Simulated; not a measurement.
# C2PtRb2, a composed functional: a self-consistent calculation at fixed positions

Program: an electronic-structure code (development build), plane waves with its own PAW datasets. The cell is disordered. It was generated, and needn't be a real material.

## Input

Lengths are in Å, energies in eV and positions fractional. Keys for the starting density, mixing and convergence are left out.

```yaml
crystal:
  lattice:
    - [5.211122, 0.596095, 0.178814]
    - [-0.286585, 4.822038, 1.528142]
    - [0.380287, -0.003181, 5.651191]
  atoms:
    - { symbol: C, position: [0.127501, 0.8065, 0.565669] }
    - { symbol: C, position: [0.283698, 0.106224, 0.278208] }
    - { symbol: Pt, position: [0.730823, 0.170087, 0.181369] }
    - { symbol: Rb, position: [0.11069, 0.676186, 0.100051] }
    - { symbol: Rb, position: [0.451606, 0.300975, 0.670915] }
kpoints:
  mp_grid: { grid: [4, 4, 4], shift: [0.5, 0.5, 0.5] }
magnetization:
  spin_polarized: false
scf:
  occupations: { method: fermi_dirac }
  lower_state_search: "off"
hamiltonian:
  pseudopotentials: { kind: paw }
  xc: { exchange: { rpw86: 0.68, b88: 0.32 }, correlation: pbe }
basis:
  ecutwfc: 420
```

## Result

- Free energy: -19680.6538 eV per cell, -3936.1308 eV per atom (its zero depends on the PAW datasets)
- Energy extrapolated to zero smearing: -19680.6331 eV per cell
- Valence electrons: 44
- k-points at the start of the run: 32
- Spin: not polarised

Electrons near each atom are the smooth valence density's integral over a sphere (radii in Å: C 1.06, Pt 1.40, Rb 1.40). The spheres may overlap, only waves up to 11 Å⁻¹ are summed, and the values aren't ionic charges.

| Atom | Electrons |
|---|---|
| C 1 | 3.13 |
| C 2 | 3.21 |
| Pt 3 | 16.69 |
| Rb 4 | 7.52 |
| Rb 5 | 7.49 |

Long-wave Fourier components of the smooth valence density, as its integral over the cell times exp(-iG·r), in electrons:

| h k l | d, Å | Re | Im |
|---|---|---|---|
| 0 0 1 | 5.389 | 4.92 | -14.0 |
| 1 0 0 | 5.218 | -1.36 | 3.11 |
| 0 1 0 | 4.836 | 5.92 | -12.2 |
| 0 1 1 | 4.273 | -5.94 | -8.57 |
| 1 0 1 | 3.922 | 12.9 | 1.73 |
| 1 1 0 | 3.609 | 11.9 | 16.9 |
| 1 0 -1 | 3.597 | -5.70 | 9.34 |
| 1 -1 0 | 3.488 | -13.1 | -6.20 |
| 1 1 1 | 3.478 | 6.12 | -2.81 |
| 0 1 -1 | 3.168 | 5.61 | 5.78 |
| 1 -1 -1 | 3.157 | -12.9 | -8.50 |
| 1 -1 1 | 2.743 | -2.78 | 14.7 |
| 0 1 2 | 2.715 | -8.45 | 9.71 |
| 0 0 2 | 2.695 | -7.67 | -14.6 |

This state isn't known to be the ground state.
